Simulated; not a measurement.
# VN, r2SCAN: a self-consistent calculation at fixed positions

Program: an electronic-structure code (development build), plane waves with its own PAW datasets. The cell is a known structure type with other elements put in, at an estimated volume. It was generated, and needn't be a real material.

## Input

Lengths are in Å, energies in eV and positions fractional. Keys for the starting density, mixing and convergence are left out.

```yaml
crystal:
  lattice:
    - [0.0, 2.12032941, 2.12032941]
    - [2.12032941, 0.0, 2.12032941]
    - [2.12032941, 2.12032941, 0.0]
  atoms:
    - { symbol: V, position: [0.0, 0.0, 0.0], spin: 2.0 }
    - { symbol: "N", position: [0.5, 0.5, 0.5] }
kpoints:
  mp_grid: { grid: [7, 7, 7], shift: [0.0, 0.0, 0.0] }
magnetization:
  spin_polarized: true
scf:
  occupations: { method: fermi_dirac, width: 0.0695 }
hamiltonian:
  pseudopotentials: { kind: paw }
  xc: r2scan
basis:
  ecutwfc: 500
```

## Result

- Free energy: -3304.1111 eV per cell, -1652.0556 eV per atom (its zero depends on the PAW datasets)
- Energy extrapolated to zero smearing: -3304.0946 eV per cell
- Valence electrons: 18
- k-points at the start of the run: 20
- Spin: collinear
- Total spin moment of the cell: about 1.4 μB

Electrons near each atom are the smooth valence density's integral over a sphere (radii in Å: V 1.40, N 1.02). The spheres may overlap, only waves up to 11 Å⁻¹ are summed, and the values aren't ionic charges. The spin moments are the program's own, from other spheres that don't overlap.

| Atom | Electrons | Spin moment, μB |
|---|---|---|
| V 1 | 12.66 | 1.19 |
| N 2 | 5.02 | -0.03 |

Long-wave Fourier components of the smooth valence density, as its integral over the cell times exp(-iG·r), in electrons:

| h k l | d, Å | Re | Im |
|---|---|---|---|
| 0 0 1 | 2.448 | 4.23 | 0.00 |
| 0 1 0 | 2.448 | 4.23 | 0.00 |
| 1 0 0 | 2.448 | 4.23 | 0.00 |
| 1 1 1 | 2.448 | 4.23 | 0.00 |
| 0 1 1 | 2.120 | 8.40 | 0.00 |
| 1 0 1 | 2.120 | 8.40 | 0.00 |
| 1 1 0 | 2.120 | 8.40 | 0.00 |
| 0 1 -1 | 1.499 | 4.76 | 0.00 |
| 1 0 -1 | 1.499 | 4.76 | 0.00 |
| 1 1 2 | 1.499 | 4.76 | 0.00 |
| 1 2 1 | 1.499 | 4.76 | 0.00 |
| 1 -1 0 | 1.499 | 4.76 | 0.00 |
| 2 1 1 | 1.499 | 4.76 | 0.00 |
| 0 1 2 | 1.279 | 2.09 | 0.00 |

This state isn't known to be the ground state.
